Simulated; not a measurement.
# CSH4, PBEsol: a self-consistent calculation at fixed positions

Program: an electronic-structure code (development build), plane waves with its own PAW datasets. The system is an isolated atom, molecule or cluster in a periodic box.

## Input

Lengths are in Å, energies in eV and positions fractional. Keys for the starting density, mixing and convergence are left out.

```yaml
crystal:
  lattice:
    - [13.488902, 0.0, 0.0]
    - [0.0, 12.473078, 0.0]
    - [0.0, 0.0, 12.408425]
  atoms:
    - { symbol: C, position: [0.45136363, 0.484094166, 0.495905512] }
    - { symbol: S, position: [0.51912222, 0.580569521, 0.578384129] }
    - { symbol: H, position: [0.387843948, 0.45733757, 0.539627289] }
    - { symbol: H, position: [0.497073778, 0.419430479, 0.476681944] }
    - { symbol: H, position: [0.428467878, 0.522038783, 0.421615871] }
    - { symbol: H, position: [0.612156052, 0.541291429, 0.555166202] }
kpoints:
  mp_grid: { grid: [1, 1, 1], shift: [0.0, 0.0, 0.0] }
magnetization:
  spin_polarized: false
scf:
  occupations: { method: fermi_dirac, width: 0.0305 }
  lower_state_search: "off"
hamiltonian:
  pseudopotentials: { kind: paw }
  xc: pbesol
basis:
  ecutwfc: 420
```

## Result

- Free energy: -1194.6171 eV per cell, -199.1029 eV per atom (its zero depends on the PAW datasets)
- Energy extrapolated to zero smearing: -1194.6171 eV per cell
- Valence electrons: 14
- k-points at the start of the run: 1
- Spin: not polarised

Electrons near each atom are the smooth valence density's integral over a sphere (radii in Å: C 1.06, S 1.32, H 0.66). The spheres may overlap, only waves up to 11 Å⁻¹ are summed, and the values aren't ionic charges.

| Atom | Electrons |
|---|---|
| C 1 | 4.57 |
| S 2 | 5.60 |
| H 3 | 0.89 |
| H 4 | 0.93 |
| H 5 | 0.88 |
| H 6 | 0.72 |

Long-wave Fourier components of the smooth valence density, as its integral over the cell times exp(-iG·r), in electrons:

| h k l | d, Å | Re | Im |
|---|---|---|---|
| 1 0 0 | 13.489 | -12.8 | -0.91 |
| 0 1 0 | 12.473 | -12.5 | 2.14 |
| 0 0 1 | 12.408 | -12.5 | 2.64 |
| 1 1 0 | 9.158 | 10.7 | -1.05 |
| 1 -1 0 | 9.158 | 12.1 | 3.00 |
| 1 0 1 | 9.132 | 10.9 | -1.49 |
| 1 0 -1 | 9.132 | 12.1 | 3.40 |
| 0 1 1 | 8.797 | 9.94 | -3.86 |
| 0 1 -1 | 8.797 | 12.5 | 0.50 |
| 1 1 1 | 7.368 | -7.84 | 2.37 |
| 1 1 -1 | 7.368 | -11.4 | -1.19 |
| 1 -1 1 | 7.368 | -11.6 | -0.35 |
| 1 -1 -1 | 7.368 | -10.2 | -4.85 |
| 2 0 0 | 6.745 | 9.80 | 1.57 |

This state isn't known to be the ground state.
